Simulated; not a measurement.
# I4Cl2Ti2Bi2, a composed functional: a self-consistent calculation at fixed positions

Program: an electronic-structure code (development build), plane waves with its own PAW datasets. The cell is a known structure type with other elements put in, at an estimated volume. It was generated, and needn't be a real material.

## Input

Lengths are in Å, energies in eV and positions fractional. Keys for the starting density, mixing and convergence are left out.

```yaml
crystal:
  lattice:
    - [8.93448472, 0.0, 0.0]
    - [0.0, 4.87441509, 0.0]
    - [-1.4259991, 0.0, 6.99086485]
  atoms:
    - { symbol: I, position: [0.864, 0.25, 0.513] }
    - { symbol: I, position: [0.136, 0.75, 0.487] }
    - { symbol: I, position: [0.4, 0.25, 0.555] }
    - { symbol: I, position: [0.6, 0.75, 0.445] }
    - { symbol: Cl, position: [0.8182, 0.75, 0.036] }
    - { symbol: Cl, position: [0.1818, 0.25, 0.964] }
    - { symbol: Ti, position: [0.9092, 0.75, 0.6637] }
    - { symbol: Ti, position: [0.0908, 0.25, 0.3363] }
    - { symbol: Bi, position: [0.5954, 0.25, 0.3101] }
    - { symbol: Bi, position: [0.4046, 0.75, 0.6899] }
kpoints:
  mp_grid: { grid: [2, 4, 3], shift: [0.5, 0.0, 0.5] }
magnetization:
  spin_polarized: false
scf:
  occupations: { method: fermi_dirac }
  lower_state_search: "off"
hamiltonian:
  pseudopotentials: { kind: paw }
  xc: { exchange: r2scan, correlation: pbe }
basis:
  ecutwfc: 500
```

## Result

- Free energy: -62094.9774 eV per cell, -6209.4977 eV per atom (its zero depends on the PAW datasets)
- Energy extrapolated to zero smearing: -62094.8034 eV per cell
- Valence electrons: 136
- k-points at the start of the run: 9
- Spin: not polarised

Electrons near each atom are the smooth valence density's integral over a sphere (radii in Å: I 1.40, Cl 1.28, Ti 1.40, Bi 1.40). The spheres may overlap, only waves up to 11 Å⁻¹ are summed, and the values aren't ionic charges.

| Atom | Electrons |
|---|---|
| I 1 | 15.47 |
| I 2 | 15.47 |
| I 3 | 15.51 |
| I 4 | 15.51 |
| Cl 5 | 6.17 |
| Cl 6 | 6.17 |
| Ti 7 | 10.82 |
| Ti 8 | 10.82 |
| Bi 9 | 13.22 |
| Bi 10 | 13.22 |

Long-wave Fourier components of the smooth valence density, as its integral over the cell times exp(-iG·r), in electrons:

| h k l | d, Å | Re | Im |
|---|---|---|---|
| 1 0 0 | 8.754 | -3.19 | 0.00 |
| 0 0 1 | 6.991 | -67.0 | 0.00 |
| 1 0 -1 | 6.088 | -3.56 | 0.00 |
| 1 0 1 | 4.997 | 15.0 | 0.00 |
| 2 0 0 | 4.377 | 12.9 | 0.00 |
| 1 1 0 | 4.259 | -3.01 | 0.00 |
| 1 -1 0 | 4.259 | 3.01 | 0.00 |
| 2 0 -1 | 4.096 | 23.0 | 0.00 |
| 0 1 1 | 3.998 | -21.1 | 0.00 |
| 0 1 -1 | 3.998 | 21.1 | 0.00 |
| 1 1 -1 | 3.805 | -10.7 | 0.00 |
| 1 -1 -1 | 3.805 | 10.7 | 0.00 |
| 1 0 -2 | 3.496 | 10.2 | 0.00 |
| 0 0 2 | 3.495 | 27.5 | 0.00 |

This state isn't known to be the ground state.
